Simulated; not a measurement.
# HfSnIn, r2SCAN: a self-consistent calculation at fixed positions

Program: an electronic-structure code (development build), plane waves with its own PAW datasets. The cell is a known structure type with other elements put in, then strained and with its atoms displaced. It was generated, and needn't be a real material.

## Input

Lengths are in Å, energies in eV and positions fractional. Keys for the starting density, mixing and convergence are left out.

```yaml
crystal:
  lattice:
    - [-0.067916, 3.641142, 3.629554]
    - [3.504363, 0.024246, 3.537392]
    - [3.464961, 3.509579, 0.063648]
  atoms:
    - { symbol: Hf, position: [0.602977, 0.460077, 0.446519] }
    - { symbol: Sn, position: [0.082006, 0.965392, 0.988855] }
    - { symbol: In, position: [0.264784, 0.235419, 0.198631] }
kpoints:
  mp_grid: { grid: [4, 5, 5], shift: [0.0, 0.5, 0.5] }
magnetization:
  spin_polarized: false
scf:
  occupations: { method: fermi_dirac }
  lower_state_search: "off"
hamiltonian:
  pseudopotentials: { kind: paw }
  xc: r2scan
basis:
  ecutwfc: 500
```

## Result

- Free energy: -27381.5143 eV per cell, -9127.1714 eV per atom (its zero depends on the PAW datasets)
- Energy extrapolated to zero smearing: -27381.4643 eV per cell
- Valence electrons: 53
- k-points at the start of the run: 51
- Spin: not polarised

Electrons near each atom are the smooth valence density's integral over a sphere (radii in Å: Hf 1.40, Sn 1.40, In 1.40). The spheres may overlap, only waves up to 11 Å⁻¹ are summed, and the values aren't ionic charges.

| Atom | Electrons |
|---|---|
| Hf 1 | 23.68 |
| Sn 2 | 12.18 |
| In 3 | 11.65 |

Long-wave Fourier components of the smooth valence density, as its integral over the cell times exp(-iG·r), in electrons:

| h k l | d, Å | Re | Im |
|---|---|---|---|
| 1 0 0 | 4.204 | -8.29 | -2.21 |
| 1 1 1 | 4.098 | -13.5 | 7.92 |
| 0 1 0 | 4.062 | -8.93 | -12.3 |
| 0 0 1 | 4.002 | -6.06 | -14.8 |
| 1 0 1 | 3.559 | 18.1 | -11.9 |
| 1 1 0 | 3.549 | 17.7 | -10.1 |
| 0 1 1 | 3.517 | 16.7 | 9.64 |
| 2 1 1 | 2.570 | 23.2 | -13.3 |
| 1 -1 0 | 2.540 | 20.9 | -17.7 |
| 1 0 -1 | 2.507 | 19.7 | -18.8 |
| 1 2 1 | 2.490 | 27.4 | 5.34 |
| 1 1 2 | 2.465 | 26.0 | 6.79 |
| 0 1 -1 | 2.460 | 27.6 | -1.72 |
| 2 0 1 | 2.190 | -5.11 | 11.4 |

This state isn't known to be the ground state.
